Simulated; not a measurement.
# In5CoHo, PBE +U: a self-consistent calculation at fixed positions

Program: an electronic-structure code (development build), plane waves with its own PAW datasets. The cell matches entry 1524639 of the Crystallography Open Database, at 1.026 times its volume per atom.

## Input

Lengths are in Å, energies in eV and positions fractional. Keys for the starting density, mixing and convergence are left out.

```yaml
crystal:
  lattice:
    - [4.5862199, 0.0, 0.0]
    - [0.0, 4.5862199, 0.0]
    - [0.0, 0.0, 7.47492317]
  atoms:
    - { symbol: In, position: [0.0, 0.5, 0.3051], spin: 0.0 }
    - { symbol: In, position: [0.5, 0.0, 0.3051], spin: 0.0 }
    - { symbol: In, position: [0.0, 0.5, 0.6949], spin: 0.0 }
    - { symbol: In, position: [0.5, 0.0, 0.6949], spin: 0.0 }
    - { symbol: Co, position: [0.0, 0.0, 0.5], spin: 3.0 }
    - { symbol: In, position: [0.5, 0.5, 0.0], spin: 0.0 }
    - { symbol: Ho, position: [0.0, 0.0, 0.0], spin: -4.0 }
kpoints:
  mp_grid: { grid: [4, 4, 3], shift: [0.5, 0.5, 0.5] }
magnetization:
  spin_polarized: true
scf:
  occupations: { method: fermi_dirac }
hamiltonian:
  pseudopotentials: { kind: paw }
  xc: pbe
  hubbard:
    projectors: all-electron-ortho-atomic
    sites:
      - { species: Co, l: d, u_eff: 2.59 }
      - { species: Ho, l: f, u_eff: 6.68 }
basis:
  ecutwfc: 420
```

## Result

- Free energy: -44433.8562 eV per cell, -6347.6937 eV per atom (its zero depends on the PAW datasets)
- Energy extrapolated to zero smearing: -44433.8337 eV per cell
- Valence electrons: 103
- k-points at the start of the run: 24 (the crystal's symmetry wasn't imposed)
- Spin: collinear
- Total spin moment of the cell: about -4.0 μB

Electrons near each atom are the smooth valence density's integral over a sphere (radii in Å: In 1.40, Co 1.39, Ho 1.40). The spheres may overlap, only waves up to 11 Å⁻¹ are summed, and the values aren't ionic charges. The spin moments are the program's own, from other spheres that don't overlap.

| Atom | Electrons | Spin moment, μB |
|---|---|---|
| In 1 | 11.52 | 0.00 |
| In 2 | 11.52 | 0.00 |
| In 3 | 11.52 | 0.00 |
| In 4 | 11.52 | 0.00 |
| Co 5 | 16.67 | 0.10 |
| In 6 | 11.54 | 0.01 |
| Ho 7 | 18.80 | -4.07 |

Long-wave Fourier components of the smooth valence density, as its integral over the cell times exp(-iG·r), in electrons:

| h k l | d, Å | Re | Im |
|---|---|---|---|
| 0 0 1 | 7.475 | -1.17 | 0.00 |
| 0 1 0 | 4.586 | 21.7 | 0.00 |
| 1 0 0 | 4.586 | 21.7 | 0.00 |
| 0 1 1 | 3.909 | -7.83 | 0.00 |
| 0 1 -1 | 3.909 | -7.83 | 0.00 |
| 1 0 1 | 3.909 | -7.83 | 0.00 |
| 1 0 -1 | 3.909 | -7.83 | 0.00 |
| 0 0 2 | 3.737 | 10.8 | 0.00 |
| 1 1 0 | 3.243 | 2.95 | 0.00 |
| 1 -1 0 | 3.243 | 2.95 | 0.00 |
| 1 1 1 | 2.975 | 18.3 | 0.00 |
| 1 1 -1 | 2.975 | 18.3 | 0.00 |
| 1 -1 1 | 2.975 | 18.3 | 0.00 |
| 1 -1 -1 | 2.975 | 18.3 | 0.00 |

A later search on this cell and these settings reached a lower state, so the state above isn't the ground state. An open f shell has many self-consistent states, and a run often ends in a higher one.
